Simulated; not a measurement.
# Ca3V2O8, r2SCAN: a self-consistent calculation at fixed positions

Program: an electronic-structure code (development build), plane waves with its own PAW datasets. The cell matches entry 9014364 of the Crystallography Open Database, at 1.000 times its volume per atom.

## Input

Lengths are in Å, energies in eV and positions fractional. Keys for the starting density, mixing and convergence are left out.

```yaml
crystal:
  lattice:
    - [4.83575, 2.71638, 0.0]
    - [4.83575, -2.71638, 0.0]
    - [3.20469, 0.0, -6.30343]
  atoms:
    - { symbol: Ca, position: [0.0, 0.0, 0.0] }
    - { symbol: Ca, position: [0.7997, 0.7997, 0.5998] }
    - { symbol: Ca, position: [0.2003, 0.2003, 0.4002] }
    - { symbol: V, position: [0.5926, 0.5926, 0.218] }
    - { symbol: V, position: [0.4074, 0.4074, 0.782] }
    - { symbol: O, position: [0.734, 0.734, 0.293] }
    - { symbol: O, position: [0.266, 0.266, 0.707] }
    - { symbol: O, position: [0.674, 0.674, 0.958] }
    - { symbol: O, position: [0.326, 0.326, 0.042] }
    - { symbol: O, position: [0.7867, 0.2487, 0.6942] }
    - { symbol: O, position: [0.7513, 0.2133, 0.3058] }
    - { symbol: O, position: [0.2133, 0.7513, 0.3058] }
    - { symbol: O, position: [0.2487, 0.7867, 0.6942] }
kpoints:
  mp_grid: { grid: [4, 4, 3], shift: [0.5, 0.5, 0.5] }
magnetization:
  spin_polarized: false
scf:
  occupations: { method: fermi_dirac, width: 0.0678 }
  lower_state_search: "off"
hamiltonian:
  pseudopotentials: { kind: paw }
  xc: r2scan
basis:
  ecutwfc: 500
```

## Result

- Free energy: -15866.6374 eV per cell, -1220.5106 eV per atom (its zero depends on the PAW datasets)
- Energy extrapolated to zero smearing: -15866.6374 eV per cell
- Valence electrons: 104
- k-points at the start of the run: 16
- Spin: not polarised

Electrons near each atom are the smooth valence density's integral over a sphere (radii in Å: Ca 1.40, V 1.40, O 0.95). The spheres may overlap, only waves up to 11 Å⁻¹ are summed, and the values aren't ionic charges.

| Atom | Electrons |
|---|---|
| Ca 1 | 8.41 |
| Ca 2 | 8.45 |
| Ca 3 | 8.45 |
| V 4 | 15.03 |
| V 5 | 15.03 |
| O 6 | 5.79 |
| O 7 | 5.79 |
| O 8 | 5.80 |
| O 9 | 5.80 |
| O 10 | 5.75 |
| O 11 | 5.75 |
| O 12 | 5.75 |
| O 13 | 5.75 |

Long-wave Fourier components of the smooth valence density, as its integral over the cell times exp(-iG·r), in electrons:

| h k l | d, Å | Re | Im |
|---|---|---|---|
| 0 0 1 | 6.303 | -0.52 | 0.00 |
| 1 1 1 | 4.682 | -10.6 | 0.00 |
| 0 1 0 | 4.596 | -8.69 | 0.00 |
| 1 0 0 | 4.596 | -8.69 | 0.00 |
| 1 1 0 | 4.311 | 7.76 | 0.00 |
| 0 1 1 | 4.232 | 5.72 | 0.00 |
| 1 0 1 | 4.232 | 5.72 | 0.00 |
| 1 1 2 | 3.375 | -11.8 | 0.00 |
| 0 1 -1 | 3.349 | -14.6 | 0.00 |
| 1 0 -1 | 3.349 | -14.6 | 0.00 |
| 0 0 2 | 3.152 | -20.4 | 0.00 |
| 1 1 -1 | 2.983 | 19.9 | 0.00 |
| 0 1 2 | 2.953 | 19.3 | 0.00 |
| 1 0 2 | 2.953 | 19.3 | 0.00 |

This state isn't known to be the ground state.
